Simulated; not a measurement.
# RbBr2, a composed functional: a self-consistent calculation at fixed positions

Program: an electronic-structure code (development build), plane waves with its own PAW datasets. The cell is a known structure type with other elements put in, at an estimated volume. It was generated, and needn't be a real material.

## Input

Lengths are in Å, energies in eV and positions fractional. Keys for the starting density, mixing and convergence are left out.

```yaml
crystal:
  lattice:
    - [4.213458, 0.0, 0.0]
    - [-2.106729, 3.648965, 0.0]
    - [0.0, 0.0, 6.922899]
  atoms:
    - { symbol: Rb, position: [0.0, 0.0, 0.0] }
    - { symbol: Br, position: [0.33333, 0.66667, 0.25] }
    - { symbol: Br, position: [0.66667, 0.33333, 0.75] }
kpoints:
  mp_grid: { grid: [5, 5, 3], shift: [0.0, 0.0, 0.0] }
magnetization:
  spin_polarized: false
scf:
  occupations: { method: gaussian, width: 0.0179 }
  lower_state_search: "off"
hamiltonian:
  pseudopotentials: { kind: paw }
  xc: { exchange: r2scan, correlation: pbe }
basis:
  ecutwfc: 500
```

## Result

- Free energy: -8864.1239 eV per cell, -2954.7080 eV per atom (its zero depends on the PAW datasets)
- Energy extrapolated to zero smearing: -8864.1224 eV per cell
- Valence electrons: 23
- k-points at the start of the run: 12
- Spin: not polarised

Electrons near each atom are the smooth valence density's integral over a sphere (radii in Å: Rb 1.40, Br 1.40). The spheres may overlap, only waves up to 11 Å⁻¹ are summed, and the values aren't ionic charges.

| Atom | Electrons |
|---|---|
| Rb 1 | 7.61 |
| Br 2 | 6.01 |
| Br 3 | 6.01 |

Long-wave Fourier components of the smooth valence density, as its integral over the cell times exp(-iG·r), in electrons:

| h k l | d, Å | Re | Im |
|---|---|---|---|
| 0 0 1 | 6.923 | 7.46 | 0.00 |
| 0 1 0 | 3.649 | 1.33 | 0.00 |
| 1 0 0 | 3.649 | 1.33 | 0.00 |
| 1 -1 0 | 3.649 | 1.33 | 0.00 |
| 0 0 2 | 3.461 | -2.23 | 0.00 |
| 0 1 1 | 3.228 | 10.2 | 0.00 |
| 0 1 -1 | 3.228 | -1.06 | 0.00 |
| 1 0 1 | 3.228 | -1.06 | 0.00 |
| 1 0 -1 | 3.228 | 10.2 | 0.00 |
| 1 -1 1 | 3.228 | 10.2 | 0.00 |
| 1 -1 -1 | 3.228 | -1.06 | 0.00 |
| 0 1 2 | 2.511 | 5.21 | 0.00 |
| 0 1 -2 | 2.511 | 4.98 | 0.00 |
| 1 0 2 | 2.511 | 4.98 | 0.00 |

This state isn't known to be the ground state.
